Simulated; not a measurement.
# Co4Tb2, PBE: a self-consistent calculation at fixed positions

Program: an electronic-structure code (development build), plane waves with its own PAW datasets. The cell is disordered. It was generated, and needn't be a real material.

## Input

Lengths are in Å, energies in eV and positions fractional. Keys for the starting density, mixing and convergence are left out.

```yaml
crystal:
  lattice:
    - [4.351912, -0.06388, 0.366756]
    - [-0.380888, 4.313741, -0.070771]
    - [1.333911, 0.285625, 5.394797]
  atoms:
    - { symbol: Co, position: [0.721493, 0.134387, 0.252908] }
    - { symbol: Co, position: [0.184687, 0.437631, 0.210223] }
    - { symbol: Co, position: [0.540267, 0.83593, 0.997652] }
    - { symbol: Co, position: [0.907975, 0.487177, 0.909725] }
    - { symbol: Tb, position: [0.616169, 0.593086, 0.555571] }
    - { symbol: Tb, position: [0.133019, 0.051449, 0.59851] }
kpoints:
  mp_grid: { grid: [5, 4, 4], shift: [0.5, 0.5, 0.0] }
magnetization:
  spin_polarized: false
scf:
  occupations: { method: fermi_dirac }
  lower_state_search: "off"
hamiltonian:
  pseudopotentials: { kind: paw }
  xc: pbe
basis:
  ecutwfc: 420
```

## Result

- Free energy: -40379.1776 eV per cell, -6729.8629 eV per atom (its zero depends on the PAW datasets)
- Energy extrapolated to zero smearing: -40378.3912 eV per cell
- Valence electrons: 106
- k-points at the start of the run: 40
- Spin: not polarised

Electrons near each atom are the smooth valence density's integral over a sphere (radii in Å: Co 1.39, Tb 1.40). The spheres may overlap, only waves up to 11 Å⁻¹ are summed, and the values aren't ionic charges.

| Atom | Electrons |
|---|---|
| Co 1 | 17.01 |
| Co 2 | 16.79 |
| Co 3 | 16.82 |
| Co 4 | 16.82 |
| Tb 5 | 17.24 |
| Tb 6 | 17.19 |

Long-wave Fourier components of the smooth valence density, as its integral over the cell times exp(-iG·r), in electrons:

| h k l | d, Å | Re | Im |
|---|---|---|---|
| 0 0 1 | 5.266 | 3.96 | -7.11 |
| 0 1 0 | 4.302 | -9.17 | -1.72 |
| 1 0 0 | 4.112 | 0.28 | 11.4 |
| 1 0 1 | 3.910 | -0.18 | 11.3 |
| 0 1 1 | 3.417 | -22.1 | 5.61 |
| 0 1 -1 | 3.253 | 7.04 | 6.78 |
| 1 -1 0 | 3.158 | -3.79 | 18.2 |
| 1 -1 1 | 3.002 | -6.10 | 31.0 |
| 1 0 -1 | 2.828 | 0.03 | 1.17 |
| 1 1 0 | 2.816 | -12.3 | -18.7 |
| 1 1 1 | 2.796 | 6.11 | 4.49 |
| 1 0 2 | 2.638 | -27.2 | 10.9 |
| 0 0 2 | 2.633 | 6.05 | -10.7 |
| 1 -1 -1 | 2.487 | -50.2 | 1.41 |

This state isn't known to be the ground state.
